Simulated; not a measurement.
# ClCs, a composed functional: a self-consistent calculation at fixed positions

Program: an electronic-structure code (development build), plane waves with its own PAW datasets. The system is an isolated atom, molecule or cluster in a periodic box.

## Input

Lengths are in Å, energies in eV and positions fractional. Keys for the starting density, mixing and convergence are left out.

```yaml
crystal:
  lattice:
    - [11.357125, 0.0, 0.0]
    - [0.0, 11.663442, 0.0]
    - [0.0, 0.0, 14.181283]
  atoms:
    - { symbol: Cl, position: [0.783911, 0.016772, 0.26492] }
    - { symbol: Cs, position: [0.899966, 0.991792, 0.956728] }
kpoints:
  mp_grid: { grid: [1, 1, 1], shift: [0.0, 0.0, 0.0] }
magnetization:
  spin_polarized: false
scf:
  occupations: { method: methfessel_paxton, width: 0.1923 }
  lower_state_search: "off"
hamiltonian:
  pseudopotentials: { kind: paw }
  xc: { exchange: r2scan, correlation: pbesol }
basis:
  ecutwfc: 500
```

## Result

- Free energy: -6783.9179 eV per cell, -3391.9590 eV per atom (its zero depends on the PAW datasets)
- Energy extrapolated to zero smearing: -6783.9179 eV per cell
- Valence electrons: 16
- k-points at the start of the run: 1
- Spin: not polarised

Electrons near each atom are the smooth valence density's integral over a sphere (radii in Å: Cl 1.28, Cs 1.40). The spheres may overlap, only waves up to 11 Å⁻¹ are summed, and the values aren't ionic charges.

| Atom | Electrons |
|---|---|
| Cl 1 | 6.17 |
| Cs 2 | 6.67 |

Long-wave Fourier components of the smooth valence density, as its integral over the cell times exp(-iG·r), in electrons:

| h k l | d, Å | Re | Im |
|---|---|---|---|
| 0 0 1 | 14.181 | 6.76 | -5.53 |
| 0 1 0 | 11.663 | 15.0 | -0.39 |
| 1 0 0 | 11.357 | 7.70 | 11.7 |
| 0 1 1 | 9.008 | 5.49 | -4.75 |
| 0 1 -1 | 9.008 | 7.20 | 5.60 |
| 1 0 1 | 8.865 | 11.3 | 3.53 |
| 1 0 -1 | 8.865 | -0.35 | 3.43 |
| 1 1 0 | 8.137 | 7.73 | 11.1 |
| 1 -1 0 | 8.137 | 6.72 | 10.9 |
| 0 0 2 | 7.091 | -0.89 | 4.71 |
| 1 1 1 | 7.058 | 10.1 | 2.85 |
| 1 1 -1 | 7.058 | -0.35 | 4.24 |
| 1 -1 1 | 7.058 | 11.1 | 3.77 |
| 1 -1 -1 | 7.058 | -0.30 | 2.18 |

This state isn't known to be the ground state.
